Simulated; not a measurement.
# Pd4B2, PBEsol: a self-consistent calculation at fixed positions

Program: an electronic-structure code (development build), plane waves with its own PAW datasets. The cell matches entry 1511294 of the Crystallography Open Database, at 1.003 times its volume per atom.

## Input

Lengths are in Å, energies in eV and positions fractional. Keys for the starting density, mixing and convergence are left out.

```yaml
crystal:
  lattice:
    - [4.6965789, 0.0, 0.0]
    - [0.0, 5.13232228, 0.0]
    - [0.0, 0.0, 3.11276733]
  atoms:
    - { symbol: Pd, position: [0.25, 0.34489, 0.0], spin: 1, spin_axis: [-0.07604, -0.79627, -0.60015] }
    - { symbol: Pd, position: [0.75, 0.65511, 0.0], spin: 1, spin_axis: [0.61323, -0.6981, -0.3696] }
    - { symbol: Pd, position: [0.75, 0.15511, 0.5], spin: 1, spin_axis: [0.36913, -0.018, 0.9292] }
    - { symbol: Pd, position: [0.25, 0.84489, 0.5], spin: 1, spin_axis: [-0.72983, -0.03555, -0.6827] }
    - { symbol: B, position: [0.0, 0.0, 0.0] }
    - { symbol: B, position: [0.5, 0.5, 0.5] }
kpoints:
  mp_grid: { grid: [4, 4, 6], shift: [0.0, 0.5, 0.5] }
magnetization:
  noncollinear: true
  spin_orbit: false
scf:
  occupations: { method: fermi_dirac, width: 0.0155 }
hamiltonian:
  pseudopotentials: { kind: paw }
  xc: pbesol
basis:
  ecutwfc: 420
```

## Result

- Free energy: -27933.6905 eV per cell, -4655.6151 eV per atom (its zero depends on the PAW datasets)
- Energy extrapolated to zero smearing: -27933.6904 eV per cell
- Valence electrons: 78
- k-points at the start of the run: 48
- Spin: spinor wavefunctions, with every site's spin moment under 0.01 μB

Electrons near each atom are the smooth valence density's integral over a sphere (radii in Å: Pd 1.40, B 1.15). The spheres may overlap, only waves up to 11 Å⁻¹ are summed, and the values aren't ionic charges.

| Atom | Electrons |
|---|---|
| Pd 1 | 17.56 |
| Pd 2 | 17.56 |
| Pd 3 | 17.56 |
| Pd 4 | 17.56 |
| B 5 | 3.24 |
| B 6 | 3.24 |

Long-wave Fourier components of the smooth valence density, as its integral over the cell times exp(-iG·r), in electrons:

| h k l | d, Å | Re | Im |
|---|---|---|---|
| 1 1 0 | 3.465 | 3.23 | 0.00 |
| 1 -1 0 | 3.465 | 3.23 | 0.00 |
| 0 1 1 | 2.662 | -21.3 | 0.00 |
| 0 1 -1 | 2.662 | -21.3 | 0.00 |
| 1 0 1 | 2.595 | 1.96 | 0.00 |
| 1 0 -1 | 2.595 | 1.96 | 0.00 |
| 0 2 0 | 2.566 | -12.8 | 0.00 |
| 2 0 0 | 2.348 | -34.9 | 0.00 |
| 1 1 1 | 2.316 | -29.8 | 0.00 |
| 1 1 -1 | 2.316 | -29.8 | 0.00 |
| 1 -1 1 | 2.316 | 29.8 | 0.00 |
| 1 -1 -1 | 2.316 | 29.8 | 0.00 |
| 1 2 0 | 2.252 | 32.2 | 0.00 |
| 1 -2 0 | 2.252 | -32.2 | 0.00 |

This state isn't known to be the ground state.
